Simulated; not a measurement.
# O8Ni2Mn4, a composed functional: a self-consistent calculation at fixed positions

Program: an electronic-structure code (development build), plane waves with its own PAW datasets. The cell matches entry 1530384 of the Crystallography Open Database, at 1.005 times its volume per atom.

## Input

Lengths are in Å, energies in eV and positions fractional. Keys for the starting density, mixing and convergence are left out.

```yaml
crystal:
  lattice:
    - [0.0, 4.23265364, 4.23265364]
    - [4.23265364, 0.0, 4.23265364]
    - [4.23265364, 4.23265364, 0.0]
  atoms:
    - { symbol: O, position: [0.385, 0.385, 0.385] }
    - { symbol: O, position: [0.405, 0.865, 0.865] }
    - { symbol: O, position: [0.385, 0.385, 0.845] }
    - { symbol: O, position: [0.865, 0.405, 0.865] }
    - { symbol: O, position: [0.845, 0.385, 0.385] }
    - { symbol: O, position: [0.865, 0.865, 0.865] }
    - { symbol: O, position: [0.385, 0.845, 0.385] }
    - { symbol: O, position: [0.865, 0.865, 0.405] }
    - { symbol: Ni, position: [0.0, 0.0, 0.0] }
    - { symbol: Ni, position: [0.25, 0.25, 0.25] }
    - { symbol: Mn, position: [0.625, 0.625, 0.625] }
    - { symbol: Mn, position: [0.125, 0.625, 0.625] }
    - { symbol: Mn, position: [0.625, 0.625, 0.125] }
    - { symbol: Mn, position: [0.625, 0.125, 0.625] }
kpoints:
  mp_grid: { grid: [4, 4, 4], shift: [0.0, 0.0, 0.0] }
magnetization:
  spin_polarized: false
scf:
  occupations: { method: fermi_dirac, width: 0.0168 }
  lower_state_search: "off"
hamiltonian:
  pseudopotentials: { kind: paw }
  xc: { exchange: r2scan, correlation: pbe }
basis:
  ecutwfc: 500
```

## Result

- Free energy: -31846.0819 eV per cell, -2274.7201 eV per atom (its zero depends on the PAW datasets)
- Energy extrapolated to zero smearing: -31846.0661 eV per cell
- Valence electrons: 144
- k-points at the start of the run: 8
- Spin: not polarised

Electrons near each atom are the smooth valence density's integral over a sphere (radii in Å: O 0.95, Ni 1.38, Mn 1.40). The spheres may overlap, only waves up to 11 Å⁻¹ are summed, and the values aren't ionic charges.

| Atom | Electrons |
|---|---|
| O 1 | 5.68 |
| O 2 | 5.68 |
| O 3 | 5.68 |
| O 4 | 5.68 |
| O 5 | 5.68 |
| O 6 | 5.68 |
| O 7 | 5.68 |
| O 8 | 5.68 |
| Ni 9 | 17.68 |
| Ni 10 | 17.68 |
| Mn 11 | 14.86 |
| Mn 12 | 14.86 |
| Mn 13 | 14.86 |
| Mn 14 | 14.86 |

Long-wave Fourier components of the smooth valence density, as its integral over the cell times exp(-iG·r), in electrons:

| h k l | d, Å | Re | Im |
|---|---|---|---|
| 0 0 1 | 4.887 | -4.95 | 4.95 |
| 0 1 0 | 4.887 | -4.95 | 4.95 |
| 1 0 0 | 4.887 | -4.95 | 4.95 |
| 1 1 1 | 4.887 | -4.95 | -4.95 |
| 0 1 -1 | 2.993 | 27.5 | 0.00 |
| 1 0 -1 | 2.993 | 27.5 | 0.00 |
| 1 1 2 | 2.993 | 27.5 | 0.00 |
| 1 2 1 | 2.993 | 27.5 | 0.00 |
| 1 -1 0 | 2.993 | 27.5 | 0.00 |
| 2 1 1 | 2.993 | 27.5 | 0.00 |
| 0 1 2 | 2.552 | 24.8 | 24.8 |
| 0 2 1 | 2.552 | 24.8 | 24.8 |
| 1 0 2 | 2.552 | 24.8 | 24.8 |
| 1 1 -1 | 2.552 | 24.8 | -24.8 |

This state isn't known to be the ground state.
